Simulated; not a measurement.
# In2Te2S, a composed functional: a self-consistent calculation at fixed positions

Program: an electronic-structure code (development build), plane waves with its own PAW datasets. The cell is a known structure type with other elements put in, at an estimated volume, with no exact symmetry. It was generated, and needn't be a real material.

## Input

Lengths are in Å, energies in eV and positions fractional. Keys for the starting density, mixing and convergence are left out.

```yaml
crystal:
  lattice:
    - [4.2320239, -0.02175849, 0.00695654]
    - [-2.13485495, 3.67694126, -0.01833406]
    - [-2.1060485, 1.1928392, 9.84438239]
  atoms:
    - { symbol: In, position: [0.126156, 0.907299, 0.32163] }
    - { symbol: In, position: [0.878963, 0.108678, 0.676974] }
    - { symbol: Te, position: [0.708449, 0.274719, 0.157905] }
    - { symbol: Te, position: [0.294966, 0.683672, 0.835732] }
    - { symbol: S, position: [0.506101, 0.492525, 0.503983] }
kpoints:
  mp_grid: { grid: [5, 5, 2], shift: [0.0, 0.0, 0.0] }
magnetization:
  spin_polarized: false
scf:
  occupations: { method: gaussian, width: 0.0721 }
  lower_state_search: "off"
hamiltonian:
  pseudopotentials: { kind: paw }
  xc: { exchange: { b88: 0.39, slater: 0.61 }, correlation: pbesol }
basis:
  ecutwfc: 420
```

## Result

- Free energy: -25604.3489 eV per cell, -5120.8698 eV per atom (its zero depends on the PAW datasets)
- Energy extrapolated to zero smearing: -25604.3444 eV per cell
- Valence electrons: 64
- k-points at the start of the run: 26
- Spin: not polarised

Electrons near each atom are the smooth valence density's integral over a sphere (radii in Å: In 1.40, Te 1.40, S 1.32). The spheres may overlap, only waves up to 11 Å⁻¹ are summed, and the values aren't ionic charges.

| Atom | Electrons |
|---|---|
| In 1 | 11.29 |
| In 2 | 11.33 |
| Te 3 | 14.04 |
| Te 4 | 14.07 |
| S 5 | 5.07 |

Long-wave Fourier components of the smooth valence density, as its integral over the cell times exp(-iG·r), in electrons:

| h k l | d, Å | Re | Im |
|---|---|---|---|
| 0 0 1 | 9.852 | -0.26 | 0.41 |
| 0 0 2 | 4.926 | -19.4 | -0.78 |
| 1 -1 -1 | 3.650 | 10.7 | 0.64 |
| 0 1 0 | 3.642 | 4.46 | -1.66 |
| 1 0 0 | 3.621 | 3.11 | -0.01 |
| 1 -1 0 | 3.578 | -11.9 | 2.38 |
| 0 1 1 | 3.551 | -14.0 | -3.16 |
| 1 0 -1 | 3.544 | -11.8 | 0.47 |
| 0 1 -1 | 3.295 | 2.13 | 2.51 |
| 1 -1 -2 | 3.286 | 5.72 | -3.57 |
| 0 0 3 | 3.284 | -7.17 | -0.77 |
| 1 0 1 | 3.270 | 1.44 | 0.10 |
| 1 -1 1 | 3.135 | -35.0 | 1.84 |
| 1 0 -2 | 3.107 | -32.4 | 1.08 |

This state isn't known to be the ground state.
